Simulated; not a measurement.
# Lu2I2O2, PBEsol: a self-consistent calculation at fixed positions

Program: an electronic-structure code (development build), plane waves with its own PAW datasets. The cell is strained, with displaced atoms. It was generated, and needn't be a real material.

## Input

Lengths are in Å, energies in eV and positions fractional. Keys for the starting density, mixing and convergence are left out.

```yaml
crystal:
  lattice:
    - [3.822832, -0.013334, 0.071448]
    - [-0.013334, 3.730628, 0.021516]
    - [0.170154, 0.051239, 8.816883]
  atoms:
    - { symbol: Lu, position: [0.737837, 0.759817, 0.384184] }
    - { symbol: Lu, position: [0.236164, 0.241358, 0.619331] }
    - { symbol: I, position: [0.261447, 0.248501, 0.175983] }
    - { symbol: I, position: [0.75148, 0.744591, 0.816109] }
    - { symbol: O, position: [0.758464, 0.254813, 0.498118] }
    - { symbol: O, position: [0.250679, 0.761729, 0.495546] }
kpoints:
  mp_grid: { grid: [5, 5, 2], shift: [0.0, 0.0, 0.0] }
magnetization:
  spin_polarized: false
scf:
  occupations: { method: fermi_dirac }
  lower_state_search: "off"
hamiltonian:
  pseudopotentials: { kind: paw }
  xc: pbesol
basis:
  ecutwfc: 420
```

## Result

- Free energy: -45219.9889 eV per cell, -7536.6648 eV per atom (its zero depends on the PAW datasets)
- Energy extrapolated to zero smearing: -45219.9889 eV per cell
- Valence electrons: 96
- k-points at the start of the run: 26
- Spin: not polarised

Electrons near each atom are the smooth valence density's integral over a sphere (radii in Å: Lu 1.40, I 1.40, O 0.95). The spheres may overlap, only waves up to 11 Å⁻¹ are summed, and the values aren't ionic charges.

| Atom | Electrons |
|---|---|
| Lu 1 | 23.27 |
| Lu 2 | 23.17 |
| I 3 | 15.17 |
| I 4 | 15.19 |
| O 5 | 5.82 |
| O 6 | 5.82 |

Long-wave Fourier components of the smooth valence density, as its integral over the cell times exp(-iG·r), in electrons:

| h k l | d, Å | Re | Im |
|---|---|---|---|
| 0 0 1 | 8.812 | -33.1 | 0.46 |
| 0 0 2 | 4.406 | -2.10 | -0.51 |
| 1 0 0 | 3.821 | -0.29 | 0.04 |
| 0 1 0 | 3.730 | 2.16 | -0.03 |
| 1 0 1 | 3.555 | 3.45 | 2.11 |
| 1 0 -1 | 3.458 | -4.90 | -3.67 |
| 0 1 1 | 3.450 | 2.50 | -1.31 |
| 0 1 -1 | 3.421 | -6.34 | -0.24 |
| 1 0 2 | 2.942 | -48.4 | -2.15 |
| 0 0 3 | 2.937 | -7.57 | -2.66 |
| 0 1 2 | 2.864 | -47.8 | -0.20 |
| 1 0 -2 | 2.834 | 48.2 | 2.06 |
| 0 1 -2 | 2.831 | 48.5 | 0.16 |
| 1 -1 0 | 2.679 | 41.6 | 1.41 |

This state isn't known to be the ground state.
